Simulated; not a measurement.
# Cd3Pd3Bi3, r2SCAN: a self-consistent calculation at fixed positions

Program: an electronic-structure code (development build), plane waves with its own PAW datasets. The cell is a known structure type with other elements put in, then strained and with its atoms displaced. It was generated, and needn't be a real material.

## Input

Lengths are in Å, energies in eV and positions fractional. Keys for the starting density, mixing and convergence are left out.

```yaml
crystal:
  lattice:
    - [7.712352, 0.051094, -0.149161]
    - [-3.811927, 6.62884, -0.098629]
    - [-0.071849, -0.09634, 3.849668]
  atoms:
    - { symbol: Cd, position: [0.590708, 0.999127, 0.499307] }
    - { symbol: Cd, position: [0.429818, 0.419468, 0.511988] }
    - { symbol: Cd, position: [0.989534, 0.577021, 0.512032] }
    - { symbol: Pd, position: [0.354365, 0.679645, 0.020974] }
    - { symbol: Pd, position: [0.674018, 0.328942, 0.997269] }
    - { symbol: Bi, position: [0.254449, 0.99716, 0.028038] }
    - { symbol: Bi, position: [0.774514, 0.765041, 0.959014] }
    - { symbol: Bi, position: [0.0048, 0.244789, 0.017357] }
    - { symbol: Pd, position: [0.00417, 0.997922, 0.517786] }
kpoints:
  mp_grid: { grid: [3, 3, 5], shift: [0.0, 0.5, 0.5] }
magnetization:
  spin_polarized: false
scf:
  occupations: { method: fermi_dirac }
  lower_state_search: "off"
hamiltonian:
  pseudopotentials: { kind: paw }
  xc: r2scan
basis:
  ecutwfc: 500
```

## Result

- Free energy: -82995.5236 eV per cell, -9221.7248 eV per atom (its zero depends on the PAW datasets)
- Energy extrapolated to zero smearing: -82995.4817 eV per cell
- Valence electrons: 159
- k-points at the start of the run: 23
- Spin: not polarised

Electrons near each atom are the smooth valence density's integral over a sphere (radii in Å: Cd 1.40, Pd 1.40, Bi 1.40). The spheres may overlap, only waves up to 11 Å⁻¹ are summed, and the values aren't ionic charges.

| Atom | Electrons |
|---|---|
| Cd 1 | 18.67 |
| Cd 2 | 18.63 |
| Cd 3 | 18.64 |
| Pd 4 | 17.18 |
| Pd 5 | 17.21 |
| Bi 6 | 12.93 |
| Bi 7 | 12.99 |
| Bi 8 | 12.93 |
| Pd 9 | 17.68 |

Long-wave Fourier components of the smooth valence density, as its integral over the cell times exp(-iG·r), in electrons:

| h k l | d, Å | Re | Im |
|---|---|---|---|
| 1 0 0 | 6.703 | -0.32 | 3.86 |
| 0 1 0 | 6.648 | 2.22 | 0.54 |
| 1 -1 0 | 6.634 | 0.09 | -1.15 |
| 1 1 0 | 3.862 | 13.1 | 6.36 |
| 2 -1 0 | 3.854 | 13.4 | -13.5 |
| 0 0 1 | 3.844 | -3.53 | 1.93 |
| 1 -2 0 | 3.822 | 13.0 | 9.63 |
| 1 0 -1 | 3.421 | -0.58 | -3.43 |
| 0 1 -1 | 3.403 | -1.89 | 1.45 |
| 2 0 0 | 3.351 | 23.1 | 3.81 |
| 1 -1 -1 | 3.336 | -8.71 | -3.12 |
| 0 2 0 | 3.324 | 19.1 | 3.04 |
| 2 -2 0 | 3.317 | 18.4 | -0.81 |
| 1 -1 1 | 3.316 | -4.81 | 5.84 |

This state isn't known to be the ground state.
